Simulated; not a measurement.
# SnO3Ca, a composed functional: a self-consistent calculation at fixed positions

Program: an electronic-structure code (development build), plane waves with its own PAW datasets. The cell matches entry 1541988 of the Crystallography Open Database, at 0.982 times its volume per atom.

## Input

Lengths are in Å, energies in eV and positions fractional. Keys for the starting density, mixing and convergence are left out.

```yaml
crystal:
  lattice:
    - [3.776948, 0.0, 0.0]
    - [0.0, 3.776948, 0.0]
    - [0.0, 0.0, 3.776948]
  atoms:
    - { symbol: Sn, position: [0.0, 0.0, 0.0] }
    - { symbol: O, position: [0.0, 0.5, 0.5] }
    - { symbol: O, position: [0.5, 0.0, 0.5] }
    - { symbol: O, position: [0.5, 0.5, 0.0] }
    - { symbol: Ca, position: [0.5, 0.5, 0.5] }
kpoints:
  mp_grid: { grid: [3, 3, 3], shift: [0, 0, 0] }
magnetization:
  spin_polarized: false
scf:
  occupations: { method: fermi_dirac }
hamiltonian:
  pseudopotentials: { kind: paw }
  xc:
    exchange: pbe
    correlation: pbe
    exx: { coeff: 0.282, omega: 0.256 }
basis:
  ecutwfc: 420
```

## Result

The hybrid ran on the mesh above. Its free energy and density were then corrected to a 5×5×5 mesh, by adding the change that a PBE run showed between the two meshes.

- Free energy: -9539.0460 eV per cell, -1907.8092 eV per atom (its zero depends on the PAW datasets)
- Valence electrons: 42
- k-points at the start of the run: 4
- Spin: not polarised

Electrons near each atom are the smooth valence density's integral over a sphere (radii in Å: Sn 1.40, O 0.95, Ca 1.40). The spheres may overlap, only waves up to 11 Å⁻¹ are summed, and the values aren't ionic charges.

| Atom | Electrons |
|---|---|
| Sn 1 | 11.84 |
| O 2 | 5.72 |
| O 3 | 5.72 |
| O 4 | 5.72 |
| Ca 5 | 11.01 |

Long-wave Fourier components of the smooth valence density, as the integral over the cell of the density times exp(-iG·r), in electrons:

| h k l | d, Å | Re | Im |
|---|---|---|---|
| 0 0 1 | 3.777 | -2.38 | 0.00 |
| 0 1 0 | 3.777 | -2.38 | 0.00 |
| 1 0 0 | 3.777 | -2.38 | 0.00 |
| 0 1 1 | 2.671 | 8.29 | 0.00 |
| 0 1 -1 | 2.671 | 8.29 | 0.00 |
| 1 0 1 | 2.671 | 8.29 | 0.00 |
| 1 0 -1 | 2.671 | 8.29 | 0.00 |
| 1 1 0 | 2.671 | 8.29 | 0.00 |
| 1 -1 0 | 2.671 | 8.29 | 0.00 |
| 1 1 1 | 2.181 | 12.0 | 0.00 |
| 1 1 -1 | 2.181 | 12.0 | 0.00 |
| 1 -1 1 | 2.181 | 12.0 | 0.00 |
| 1 -1 -1 | 2.181 | 12.0 | 0.00 |
| 0 0 2 | 1.889 | 16.5 | 0.00 |

This state isn't known to be the ground state.
